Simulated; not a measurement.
# Cu3HfO4, PBE: a self-consistent calculation at fixed positions

Program: an electronic-structure code (development build), plane waves with its own PAW datasets. The cell is a known structure type with other elements put in, then strained and with its atoms displaced. It was generated, and needn't be a real material.

## Input

Lengths are in Å, energies in eV and positions fractional. Keys for the starting density, mixing and convergence are left out.

```yaml
crystal:
  lattice:
    - [-0.001795, 5.167792, -0.021665]
    - [5.275259, -2.585688, 0.015254]
    - [-0.003157, 0.015441, -3.661015]
  atoms:
    - { symbol: Cu, position: [0.264411, 0.501514, 0.994727] }
    - { symbol: Cu, position: [0.747484, 0.484976, 0.98209] }
    - { symbol: Hf, position: [0.497401, 0.000923, 0.993909] }
    - { symbol: O, position: [0.38327, 0.2699, 0.99753] }
    - { symbol: O, position: [0.646032, 0.755542, 0.005161] }
    - { symbol: O, position: [0.88814, 0.258688, 0.006662] }
    - { symbol: O, position: [0.124742, 0.749916, 0.99773] }
    - { symbol: Cu, position: [0.004548, 0.000743, 0.993071] }
kpoints:
  mp_grid: { grid: [4, 4, 5], shift: [0.5, 0.0, 0.0] }
magnetization:
  spin_polarized: false
scf:
  occupations: { method: fermi_dirac }
  lower_state_search: "off"
hamiltonian:
  pseudopotentials: { kind: paw }
  xc: pbe
total_charge: -1
basis:
  ecutwfc: 420
```

## Result

- Free energy: -37847.8895 eV per cell, -4730.9862 eV per atom (its zero depends on the PAW datasets)
- Energy extrapolated to zero smearing: -37847.8632 eV per cell
- Valence electrons: 108
- k-points at the start of the run: 40
- Spin: not polarised

Electrons near each atom are the smooth valence density's integral over a sphere (radii in Å: Cu 1.40, Hf 1.40, O 0.95). The spheres may overlap, only waves up to 11 Å⁻¹ are summed, and the values aren't ionic charges.

| Atom | Electrons |
|---|---|
| Cu 1 | 20.35 |
| Cu 2 | 20.42 |
| Hf 3 | 25.55 |
| O 4 | 6.06 |
| O 5 | 5.99 |
| O 6 | 6.00 |
| O 7 | 6.00 |
| Cu 8 | 20.24 |

Long-wave Fourier components of the smooth valence density, as its integral over the cell times exp(-iG·r), in electrons:

| h k l | d, Å | Re | Im |
|---|---|---|---|
| 0 1 0 | 5.274 | 4.49 | -1.62 |
| 1 -1 0 | 4.642 | -4.05 | -0.87 |
| 1 0 0 | 4.639 | -5.94 | -0.41 |
| 0 0 1 | 3.661 | 86.2 | 3.48 |
| 0 1 -1 | 3.010 | 2.24 | -0.55 |
| 0 1 1 | 3.005 | 2.48 | -2.17 |
| 1 -2 0 | 2.908 | -2.09 | -0.68 |
| 1 1 0 | 2.906 | -0.06 | 0.00 |
| 1 -1 1 | 2.886 | -0.59 | -0.73 |
| 1 0 1 | 2.884 | -4.47 | -0.58 |
| 1 0 -1 | 2.865 | -2.87 | -0.27 |
| 1 -1 -1 | 2.863 | -3.49 | -0.55 |
| 0 2 0 | 2.637 | 40.4 | 3.75 |
| 2 -1 0 | 2.584 | 39.9 | -2.00 |

This state isn't known to be the ground state.
